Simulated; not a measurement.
# LaS, PBE: a self-consistent calculation at fixed positions

Program: an electronic-structure code (development build), plane waves with its own PAW datasets. The cell is a known structure type with other elements put in, then strained and with its atoms displaced. It was generated, and needn't be a real material.

## Input

Lengths are in Å, energies in eV and positions fractional. Keys for the starting density, mixing and convergence are left out.

```yaml
crystal:
  lattice:
    - [0.031799, 2.841232, 2.842667]
    - [2.730707, 0.051508, 2.822959]
    - [2.760821, 2.851637, 0.021394]
  atoms:
    - { symbol: La, position: [0.524857, 0.489244, 0.495192] }
    - { symbol: S, position: [0.985964, 0.999326, 0.023339] }
kpoints:
  mp_grid: { grid: [6, 6, 6], shift: [0.5, 0.0, 0.0] }
magnetization:
  spin_polarized: false
scf:
  occupations: { method: fermi_dirac }
  lower_state_search: "off"
hamiltonian:
  pseudopotentials: { kind: paw }
  xc: pbe
basis:
  ecutwfc: 420
```

## Result

- Free energy: -7156.0139 eV per cell, -3578.0070 eV per atom (its zero depends on the PAW datasets)
- Energy extrapolated to zero smearing: -7155.9983 eV per cell
- Valence electrons: 17
- k-points at the start of the run: 108
- Spin: not polarised

Electrons near each atom are the smooth valence density's integral over a sphere (radii in Å: La 1.40, S 1.32). The spheres may overlap, only waves up to 11 Å⁻¹ are summed, and the values aren't ionic charges.

| Atom | Electrons |
|---|---|
| La 1 | 8.42 |
| S 2 | 5.62 |

Long-wave Fourier components of the smooth valence density, as its integral over the cell times exp(-iG·r), in electrons:

| h k l | d, Å | Re | Im |
|---|---|---|---|
| 1 1 1 | 3.261 | -1.56 | 0.10 |
| 0 0 1 | 3.229 | -1.57 | -0.58 |
| 1 0 0 | 3.212 | -1.48 | 0.97 |
| 0 1 0 | 3.183 | -1.49 | -0.29 |
| 1 1 0 | 2.822 | 6.00 | -0.09 |
| 1 0 1 | 2.820 | 5.99 | -0.59 |
| 0 1 1 | 2.729 | 5.55 | 0.00 |
| 2 1 1 | 2.009 | 2.24 | -0.27 |
| 1 1 2 | 1.983 | 2.11 | -0.20 |
| 0 1 -1 | 1.980 | 2.13 | 0.17 |
| 1 2 1 | 1.962 | 2.02 | -0.03 |
| 1 0 -1 | 1.962 | 1.99 | -0.05 |
| 1 -1 0 | 1.940 | 1.89 | -0.20 |
| 2 1 2 | 1.713 | -0.37 | 0.09 |

This state isn't known to be the ground state.
